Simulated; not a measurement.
# Si4Pt4Th2, a composed functional: a self-consistent calculation at fixed positions

Program: an electronic-structure code (development build), plane waves with its own PAW datasets. The cell is strained, with displaced atoms. It was generated, and needn't be a real material.

## Input

Lengths are in Å, energies in eV and positions fractional. Keys for the starting density, mixing and convergence are left out.

```yaml
crystal:
  lattice:
    - [-2.152807, 2.186767, 4.961033]
    - [4.280856, -0.039926, 0.006596]
    - [2.072954, 6.399552, -4.925852]
  atoms:
    - { symbol: Si, position: [0.089419, 0.432657, 0.314119] }
    - { symbol: Si, position: [0.568343, 0.38024, 0.881099] }
    - { symbol: Si, position: [0.416902, 0.644525, 0.19478] }
    - { symbol: Si, position: [0.98806, 0.628018, 0.702849] }
    - { symbol: Pt, position: [0.062307, 0.252933, 0.601869] }
    - { symbol: Pt, position: [0.572498, 0.335891, 0.115851] }
    - { symbol: Pt, position: [0.382418, 0.791173, 0.864207] }
    - { symbol: Pt, position: [0.912691, 0.786815, 0.340794] }
    - { symbol: Th, position: [0.000599, 0.969212, 0.974595] }
    - { symbol: Th, position: [0.531548, 0.074096, 0.489785] }
kpoints:
  mp_grid: { grid: [4, 5, 3], shift: [0.0, 0.0, 0.0] }
magnetization:
  spin_polarized: false
scf:
  occupations: { method: methfessel_paxton, width: 0.0454 }
  lower_state_search: "off"
hamiltonian:
  pseudopotentials: { kind: paw }
  xc: { exchange: slater, correlation: none }
basis:
  ecutwfc: 420
```

## Result

- Free energy: -75640.3198 eV per cell, -7564.0320 eV per atom (its zero depends on the PAW datasets)
- Energy extrapolated to zero smearing: -75640.3197 eV per cell
- Valence electrons: 112
- k-points at the start of the run: 31
- Spin: not polarised

Electrons near each atom are the smooth valence density's integral over a sphere (radii in Å: Si 1.40, Pt 1.40, Th 1.40). The spheres may overlap, only waves up to 11 Å⁻¹ are summed, and the values aren't ionic charges.

| Atom | Electrons |
|---|---|
| Si 1 | 4.08 |
| Si 2 | 4.95 |
| Si 3 | 4.05 |
| Si 4 | 4.10 |
| Pt 5 | 17.35 |
| Pt 6 | 17.72 |
| Pt 7 | 17.43 |
| Pt 8 | 17.22 |
| Th 9 | 8.58 |
| Th 10 | 8.50 |

Long-wave Fourier components of the smooth valence density, as its integral over the cell times exp(-iG·r), in electrons:

| h k l | d, Å | Re | Im |
|---|---|---|---|
| 0 0 1 | 7.854 | 2.24 | -2.40 |
| 1 0 0 | 5.257 | 2.54 | -1.32 |
| 1 0 -1 | 4.955 | -42.3 | -2.82 |
| 1 0 1 | 3.951 | -5.73 | -1.39 |
| 0 1 0 | 3.934 | 4.82 | 0.43 |
| 0 0 2 | 3.927 | 5.19 | 2.99 |
| 1 -1 -1 | 3.925 | 21.0 | 2.33 |
| 1 -1 0 | 3.789 | 2.92 | -5.45 |
| 0 1 1 | 3.739 | -2.63 | 11.8 |
| 1 0 -2 | 3.588 | -5.34 | -1.15 |
| 0 1 -1 | 3.331 | -5.04 | 1.04 |
| 1 -1 -2 | 3.286 | -1.08 | 7.44 |
| 1 -1 1 | 3.060 | -25.5 | -19.6 |
| 0 1 2 | 3.003 | -31.3 | -0.49 |

This state isn't known to be the ground state.
